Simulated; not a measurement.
# H8Ru2Mg4, r2SCAN: a self-consistent calculation at fixed positions

Program: an electronic-structure code (development build), plane waves with its own PAW datasets. The cell is strained, with displaced atoms. It was generated, and needn't be a real material.

## Input

Lengths are in Å, energies in eV and positions fractional. Keys for the starting density, mixing and convergence are left out.

```yaml
crystal:
  lattice:
    - [3.33737, 4.069588, -0.102578]
    - [3.432221, -4.148585, -0.050228]
    - [0.105217, 0.030022, -4.749385]
  atoms:
    - { symbol: H, position: [0.291517, 0.729635, 0.508369] }
    - { symbol: H, position: [0.717626, 0.272483, 0.033125] }
    - { symbol: H, position: [0.741711, 0.289053, 0.477161] }
    - { symbol: H, position: [0.270685, 0.733863, 0.969268] }
    - { symbol: Ru, position: [0.14123, 0.87166, 0.751311] }
    - { symbol: Ru, position: [0.856293, 0.146423, 0.257081] }
    - { symbol: H, position: [0.873627, 0.646375, 0.76146] }
    - { symbol: H, position: [0.124907, 0.364989, 0.243121] }
    - { symbol: H, position: [0.657333, 0.870398, 0.265309] }
    - { symbol: H, position: [0.358638, 0.127581, 0.760643] }
    - { symbol: Mg, position: [0.650071, 0.926684, 0.746949] }
    - { symbol: Mg, position: [0.37301, 0.063966, 0.255547] }
    - { symbol: Mg, position: [0.905683, 0.62936, 0.246838] }
    - { symbol: Mg, position: [0.053045, 0.348702, 0.756031] }
kpoints:
  mp_grid: { grid: [4, 4, 4], shift: [0.5, 0.5, 0.5] }
magnetization:
  spin_polarized: false
scf:
  occupations: { method: gaussian, width: 0.1048 }
  lower_state_search: "off"
hamiltonian:
  pseudopotentials: { kind: paw }
  xc: r2scan
basis:
  ecutwfc: 500
```

## Result

- Free energy: -19619.0631 eV per cell, -1401.3617 eV per atom (its zero depends on the PAW datasets)
- Energy extrapolated to zero smearing: -19619.0631 eV per cell
- Valence electrons: 80
- k-points at the start of the run: 32
- Spin: not polarised

Electrons near each atom are the smooth valence density's integral over a sphere (radii in Å: H 0.66, Ru 1.40, Mg 1.40). The spheres may overlap, only waves up to 11 Å⁻¹ are summed, and the values aren't ionic charges.

| Atom | Electrons |
|---|---|
| H 1 | 0.72 |
| H 2 | 0.80 |
| H 3 | 0.83 |
| H 4 | 0.79 |
| Ru 5 | 15.90 |
| Ru 6 | 16.07 |
| H 7 | 0.74 |
| H 8 | 0.73 |
| H 9 | 0.76 |
| H 10 | 0.75 |
| Mg 11 | 9.21 |
| Mg 12 | 9.22 |
| Mg 13 | 9.15 |
| Mg 14 | 9.16 |

Long-wave Fourier components of the smooth valence density, as the integral over the cell of the density times exp(-iG·r), in electrons:

| h k l | d, Å | Re | Im |
|---|---|---|---|
| 0 1 0 | 5.283 | 22.1 | -1.26 |
| 1 0 0 | 5.162 | 20.8 | 2.98 |
| 0 0 1 | 4.745 | -0.41 | -0.08 |
| 1 -1 0 | 4.108 | -15.2 | -0.10 |
| 0 1 1 | 3.578 | -13.1 | 1.99 |
| 1 0 1 | 3.571 | 13.7 | 1.28 |
| 0 1 -1 | 3.485 | 11.0 | -1.38 |
| 1 0 -1 | 3.421 | -12.2 | -2.28 |
| 1 1 0 | 3.382 | -5.40 | -3.26 |
| 1 -1 1 | 3.127 | -5.40 | 1.36 |
| 1 -1 -1 | 3.085 | 5.75 | -2.50 |
| 1 1 1 | 2.814 | -0.10 | 1.40 |
| 1 1 -1 | 2.697 | -0.65 | -1.13 |
| 0 2 0 | 2.642 | 0.81 | 0.68 |

This state isn't known to be the ground state.
